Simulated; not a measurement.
# Si2CaCu2, r2SCAN: a self-consistent calculation at fixed positions

Program: an electronic-structure code (development build), plane waves with its own PAW datasets. The cell is strained, with displaced atoms. It was generated, and needn't be a real material.

## Input

Lengths are in Å, energies in eV and positions fractional. Keys for the starting density, mixing and convergence are left out.

```yaml
crystal:
  lattice:
    - [0.003445, 3.984776, 0.009651]
    - [4.008102, 0.003445, -0.01927]
    - [2.029623, 1.982166, -4.919182]
  atoms:
    - { symbol: Si, position: [0.343023, 0.435986, 0.211795] }
    - { symbol: Si, position: [0.607844, 0.635682, 0.748835] }
    - { symbol: Ca, position: [0.001815, 0.03429, 0.979277] }
    - { symbol: Cu, position: [0.815216, 0.250972, 0.473173] }
    - { symbol: Cu, position: [0.229485, 0.702896, 0.517488] }
kpoints:
  mp_grid: { grid: [5, 5, 4], shift: [0.0, 0.0, 0.5] }
magnetization:
  spin_polarized: false
scf:
  occupations: { method: methfessel_paxton, width: 0.1396 }
  lower_state_search: "off"
hamiltonian:
  pseudopotentials: { kind: paw }
  xc: r2scan
basis:
  ecutwfc: 500
```

## Result

- Free energy: -16363.5586 eV per cell, -3272.7117 eV per atom (its zero depends on the PAW datasets)
- Energy extrapolated to zero smearing: -16363.5586 eV per cell
- Valence electrons: 56
- k-points at the start of the run: 50
- Spin: not polarised

Electrons near each atom are the smooth valence density's integral over a sphere (radii in Å: Si 1.40, Ca 1.40, Cu 1.40). The spheres may overlap, only waves up to 11 Å⁻¹ are summed, and the values aren't ionic charges.

| Atom | Electrons |
|---|---|
| Si 1 | 3.86 |
| Si 2 | 3.72 |
| Ca 3 | 8.58 |
| Cu 4 | 18.93 |
| Cu 5 | 18.89 |

Long-wave Fourier components of the smooth valence density, as its integral over the cell times exp(-iG·r), in electrons:

| h k l | d, Å | Re | Im |
|---|---|---|---|
| 0 0 1 | 4.914 | -25.5 | 0.10 |
| 0 1 1 | 3.724 | 4.54 | -0.26 |
| 1 0 0 | 3.699 | 12.6 | -1.64 |
| 0 1 0 | 3.699 | -1.11 | -1.45 |
| 1 0 1 | 3.687 | -0.32 | 0.44 |
| 1 1 1 | 2.828 | -20.1 | -1.32 |
| 1 -1 0 | 2.823 | -20.2 | 9.76 |
| 0 1 2 | 2.549 | 8.92 | 0.89 |
| 1 0 -1 | 2.537 | -5.03 | 1.21 |
| 0 1 -1 | 2.525 | 12.6 | -0.92 |
| 1 0 2 | 2.525 | 4.82 | 1.42 |
| 1 -1 -1 | 2.459 | 28.6 | -7.59 |
| 0 0 2 | 2.457 | 28.7 | 2.45 |
| 1 1 2 | 2.455 | 30.7 | 1.83 |

This state isn't known to be the ground state.
